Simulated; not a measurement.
# Cd2O2K2H2, r2SCAN: a self-consistent calculation at fixed positions

Program: an electronic-structure code (development build), plane waves with its own PAW datasets. The cell is disordered. It was generated, and needn't be a real material.

## Input

Lengths are in Å, energies in eV and positions fractional. Keys for the starting density, mixing and convergence are left out.

```yaml
crystal:
  lattice:
    - [5.984351, -0.237637, 0.891985]
    - [1.097261, 5.354578, 0.086679]
    - [0.122494, -0.49747, 4.367581]
  atoms:
    - { symbol: Cd, position: [0.719096, 0.258697, 0.498834] }
    - { symbol: Cd, position: [0.131141, 0.281231, 0.842472] }
    - { symbol: O, position: [0.217627, 0.361621, 0.334399] }
    - { symbol: O, position: [0.509024, 0.373603, 0.132696] }
    - { symbol: K, position: [0.243055, 0.864181, 0.268152] }
    - { symbol: K, position: [0.802857, 0.792727, 0.863942] }
    - { symbol: H, position: [0.440806, 0.540379, 0.522239] }
    - { symbol: H, position: [0.465045, 0.138693, 0.929654] }
kpoints:
  mp_grid: { grid: [3, 4, 4], shift: [0.5, 0.0, 0.0] }
magnetization:
  spin_polarized: false
scf:
  occupations: { method: fermi_dirac }
  lower_state_search: "off"
hamiltonian:
  pseudopotentials: { kind: paw }
  xc: r2scan
total_charge: -2
basis:
  ecutwfc: 500
```

## Result

- Free energy: -20767.7352 eV per cell, -2595.9669 eV per atom (its zero depends on the PAW datasets)
- Energy extrapolated to zero smearing: -20767.6796 eV per cell
- Valence electrons: 74
- k-points at the start of the run: 26
- Spin: not polarised

Electrons near each atom are the smooth valence density's integral over a sphere (radii in Å: Cd 1.40, O 0.95, K 1.40, H 0.66). The spheres may overlap, only waves up to 11 Å⁻¹ are summed, and the values aren't ionic charges.

| Atom | Electrons |
|---|---|
| Cd 1 | 18.86 |
| Cd 2 | 18.87 |
| O 3 | 5.55 |
| O 4 | 5.53 |
| K 5 | 8.00 |
| K 6 | 7.98 |
| H 7 | 0.60 |
| H 8 | 0.59 |

Long-wave Fourier components of the smooth valence density, as its integral over the cell times exp(-iG·r), in electrons:

| h k l | d, Å | Re | Im |
|---|---|---|---|
| 1 0 0 | 5.859 | 5.14 | -1.70 |
| 0 1 0 | 5.354 | -5.39 | -30.9 |
| 1 1 0 | 4.367 | 1.61 | -0.14 |
| 0 0 1 | 4.295 | -3.19 | 4.02 |
| 1 0 1 | 3.842 | 1.48 | -1.86 |
| 1 -1 0 | 3.637 | 2.41 | 4.35 |
| 0 1 -1 | 3.569 | -6.42 | 8.39 |
| 1 0 -1 | 3.179 | 9.38 | -24.0 |
| 0 1 1 | 3.167 | 6.37 | 8.55 |
| 1 1 1 | 3.136 | -15.6 | -18.9 |
| 1 -1 1 | 3.106 | 9.47 | 14.1 |
| 1 1 -1 | 2.993 | -24.3 | 13.4 |
| 2 0 0 | 2.929 | -20.6 | -17.0 |
| 2 1 0 | 2.793 | -25.3 | 9.89 |

This state isn't known to be the ground state.
